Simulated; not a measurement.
# K2NaSb6Mo, PBE: a self-consistent calculation at fixed positions

Program: an electronic-structure code (development build), plane waves with its own PAW datasets. The cell is a known structure type with other elements put in, at an estimated volume. It was generated, and needn't be a real material.

## Input

Lengths are in Å, energies in eV and positions fractional. Keys for the starting density, mixing and convergence are left out.

```yaml
crystal:
  lattice:
    - [0.0, 5.011802, 5.011802]
    - [5.011802, 0.0, 5.011802]
    - [5.011802, 5.011802, 0.0]
  atoms:
    - { symbol: K, position: [0.25, 0.25, 0.25] }
    - { symbol: K, position: [0.75, 0.75, 0.75] }
    - { symbol: Na, position: [0.5, 0.5, 0.5] }
    - { symbol: Sb, position: [0.76, 0.24, 0.24] }
    - { symbol: Sb, position: [0.24, 0.76, 0.24] }
    - { symbol: Sb, position: [0.24, 0.76, 0.76] }
    - { symbol: Sb, position: [0.76, 0.24, 0.76] }
    - { symbol: Sb, position: [0.24, 0.24, 0.76] }
    - { symbol: Sb, position: [0.76, 0.76, 0.24] }
    - { symbol: Mo, position: [0.0, 0.0, 0.0] }
kpoints:
  mp_grid: { grid: [3, 3, 3], shift: [0.0, 0.0, 0.0] }
magnetization:
  spin_polarized: false
scf:
  occupations: { method: fermi_dirac }
  lower_state_search: "off"
hamiltonian:
  pseudopotentials: { kind: paw }
  xc: pbe
basis:
  ecutwfc: 420
```

## Result

- Free energy: -48419.3357 eV per cell, -4841.9336 eV per atom (its zero depends on the PAW datasets)
- Energy extrapolated to zero smearing: -48419.2510 eV per cell
- Valence electrons: 131
- k-points at the start of the run: 4
- Spin: not polarised

Electrons near each atom are the smooth valence density's integral over a sphere (radii in Å: K 1.40, Na 1.40, Sb 1.40, Mo 1.40). The spheres may overlap, only waves up to 11 Å⁻¹ are summed, and the values aren't ionic charges.

| Atom | Electrons |
|---|---|
| K 1 | 7.90 |
| K 2 | 7.90 |
| Na 3 | 9.00 |
| Sb 4 | 13.25 |
| Sb 5 | 13.25 |
| Sb 6 | 13.25 |
| Sb 7 | 13.25 |
| Sb 8 | 13.25 |
| Sb 9 | 13.25 |
| Mo 10 | 13.80 |

Long-wave Fourier components of the smooth valence density, as its integral over the cell times exp(-iG·r), in electrons:

| h k l | d, Å | Re | Im |
|---|---|---|---|
| 0 0 1 | 5.787 | 8.46 | 0.00 |
| 0 1 0 | 5.787 | 8.46 | 0.00 |
| 1 0 0 | 5.787 | 8.46 | 0.00 |
| 1 1 1 | 5.787 | 8.46 | 0.00 |
| 0 1 1 | 5.012 | 29.5 | 0.00 |
| 1 0 1 | 5.012 | 29.5 | 0.00 |
| 1 1 0 | 5.012 | 29.5 | 0.00 |
| 0 1 -1 | 3.544 | 7.95 | 0.00 |
| 1 0 -1 | 3.544 | 7.95 | 0.00 |
| 1 1 2 | 3.544 | 7.95 | 0.00 |
| 1 2 1 | 3.544 | 7.95 | 0.00 |
| 1 -1 0 | 3.544 | 7.95 | 0.00 |
| 2 1 1 | 3.544 | 7.95 | 0.00 |
| 0 1 2 | 3.022 | 0.21 | 0.00 |

This state isn't known to be the ground state.
